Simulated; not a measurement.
# MnBa2TeO6, PBEsol +U: a self-consistent calculation at fixed positions

Program: an electronic-structure code (development build), plane waves with its own PAW datasets. The cell matches entry 2002143 of the Crystallography Open Database, at 1.030 times its volume per atom.

## Input

Lengths are in Å, energies in eV and positions fractional. Keys for the starting density, mixing and convergence are left out.

```yaml
crystal:
  lattice:
    - [2.93771486, 1.69608718, 4.79569199]
    - [-2.93771486, 1.69608718, 4.79569199]
    - [0.0, -3.39218445, 4.79569199]
  atoms:
    - { symbol: Mn, position: [0.0, 0.0, 0.0], spin: 4.5 }
    - { symbol: Ba, position: [0.25004, 0.25004, 0.25004] }
    - { symbol: Ba, position: [0.74996, 0.74996, 0.74996] }
    - { symbol: Te, position: [0.5, 0.5, 0.5] }
    - { symbol: O, position: [0.7347, 0.7347, 0.2654] }
    - { symbol: O, position: [0.2654, 0.7347, 0.7347] }
    - { symbol: O, position: [0.7347, 0.2654, 0.7347] }
    - { symbol: O, position: [0.7346, 0.2653, 0.2653] }
    - { symbol: O, position: [0.2653, 0.2653, 0.7346] }
    - { symbol: O, position: [0.2653, 0.7346, 0.2653] }
kpoints:
  mp_grid: { grid: [4, 4, 4], shift: [0.0, 0.0, 0.0] }
magnetization:
  spin_polarized: true
scf:
  occupations: { method: fermi_dirac }
  lower_state_search: "off"
hamiltonian:
  pseudopotentials: { kind: paw }
  xc: pbesol
  hubbard:
    projectors: all-electron-ortho-atomic
    sites: [{ species: Mn, l: d, u_eff: 4.07 }]
basis:
  ecutwfc: 420
```

## Result

- Free energy: -25865.0679 eV per cell, -2586.5068 eV per atom (its zero depends on the PAW datasets)
- Energy extrapolated to zero smearing: -25865.0678 eV per cell
- Valence electrons: 87
- k-points at the start of the run: 13
- Spin: collinear
- Total spin moment of the cell: about 5.0 μB

Electrons near each atom are the smooth valence density's integral over a sphere (radii in Å: Mn 1.40, Ba 1.40, Te 1.40, O 0.95). The spheres may overlap, only waves up to 11 Å⁻¹ are summed, and the values aren't ionic charges. The spin moments are the program's own, from other spheres that don't overlap.

| Atom | Electrons | Spin moment, μB |
|---|---|---|
| Mn 1 | 14.00 | 4.25 |
| Ba 2 | 7.36 | 0.00 |
| Ba 3 | 7.36 | 0.00 |
| Te 4 | 15.20 | 0.02 |
| O 5 | 5.70 | 0.03 |
| O 6 | 5.70 | 0.03 |
| O 7 | 5.70 | 0.03 |
| O 8 | 5.70 | 0.03 |
| O 9 | 5.70 | 0.03 |
| O 10 | 5.70 | 0.03 |

Eigenvalues of the Hubbard occupation matrices (spin up; spin down):

- Mn 1 3d: 0.98 0.98 1.00 1.00 1.00; 0.04 0.04 0.04 0.08 0.08

Long-wave Fourier components of the smooth valence density, as its integral over the cell times exp(-iG·r), in electrons:

| h k l | d, Å | Re | Im |
|---|---|---|---|
| 1 0 0 | 4.797 | -2.89 | 0.00 |
| 0 0 1 | 4.797 | -2.89 | 0.00 |
| 0 1 0 | 4.797 | -2.89 | 0.00 |
| 1 1 1 | 4.796 | -2.85 | 0.00 |
| 1 0 1 | 4.154 | 23.1 | 0.00 |
| 1 1 0 | 4.154 | 23.1 | 0.00 |
| 0 1 1 | 4.154 | 23.1 | 0.00 |
| 1 -1 0 | 2.938 | 17.1 | 0.00 |
| 0 1 -1 | 2.938 | 17.1 | 0.00 |
| 1 0 -1 | 2.938 | 17.1 | 0.00 |
| 2 1 1 | 2.937 | 17.1 | 0.00 |
| 1 1 2 | 2.937 | 17.1 | 0.00 |
| 1 2 1 | 2.937 | 17.1 | 0.00 |
| 1 1 -1 | 2.505 | 2.13 | 0.00 |

This state isn't known to be the ground state.
